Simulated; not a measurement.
# Ag2YIn, a composed functional: a self-consistent calculation at fixed positions

Program: an electronic-structure code (development build), plane waves with its own PAW datasets. The cell is strained, with displaced atoms. It was generated, and needn't be a real material.

## Input

Lengths are in Å, energies in eV and positions fractional. Keys for the starting density, mixing and convergence are left out.

```yaml
crystal:
  lattice:
    - [0.02254, 3.418609, 3.486618]
    - [3.532278, -0.054546, 3.563704]
    - [3.486932, 3.450349, -0.009199]
  atoms:
    - { symbol: Ag, position: [0.263476, 0.230605, 0.259027] }
    - { symbol: Ag, position: [0.748265, 0.747126, 0.749141] }
    - { symbol: "Y", position: [0.505699, 0.496615, 0.502593] }
    - { symbol: In, position: [0.002534, 0.004439, 0.99773] }
kpoints:
  mp_grid: { grid: [3, 3, 3], shift: [0, 0, 0] }
magnetization:
  spin_polarized: false
scf:
  occupations: { method: gaussian, width: 0.0666 }
hamiltonian:
  pseudopotentials: { kind: paw }
  xc: { preset: r2scan0, exx: 0.207 }
basis:
  ecutwfc: 500
```

## Result

The hybrid ran on the mesh above. Its free energy and density were then corrected to a 5×5×5 mesh, by adding the change that an r2SCAN run showed between the two meshes.

- Free energy: -24679.6762 eV per cell, -6169.9191 eV per atom (its zero depends on the PAW datasets)
- Valence electrons: 62
- k-points at the start of the run: 14
- Spin: not polarised

Electrons near each atom are the smooth valence density's integral over a sphere (radii in Å: Ag 1.40, Y 1.40, In 1.40). The spheres may overlap, only waves up to 11 Å⁻¹ are summed, and the values aren't ionic charges.

| Atom | Electrons |
|---|---|
| Ag 1 | 18.16 |
| Ag 2 | 18.16 |
| Y 3 | 8.79 |
| In 4 | 11.47 |

Long-wave Fourier components of the smooth valence density, as the integral over the cell of the density times exp(-iG·r), in electrons:

| h k l | d, Å | Re | Im |
|---|---|---|---|
| 0 1 0 | 4.105 | 4.09 | -0.30 |
| 0 0 1 | 4.035 | 1.60 | 0.27 |
| 1 1 1 | 4.020 | 3.35 | -0.06 |
| 1 0 0 | 3.987 | 1.11 | 0.15 |
| 1 1 0 | 3.529 | -13.4 | -1.40 |
| 0 1 1 | 3.498 | -13.3 | -1.33 |
| 1 0 1 | 3.461 | -13.2 | 1.41 |
| 1 2 1 | 2.508 | 32.1 | 1.29 |
| 0 1 -1 | 2.502 | 31.9 | 1.96 |
| 1 -1 0 | 2.468 | 31.3 | -2.43 |
| 1 0 -1 | 2.461 | 31.5 | -0.50 |
| 1 1 2 | 2.453 | 31.3 | -0.67 |
| 2 1 1 | 2.441 | 31.1 | -1.16 |
| 1 2 0 | 2.150 | 0.93 | -0.50 |

This state isn't known to be the ground state.
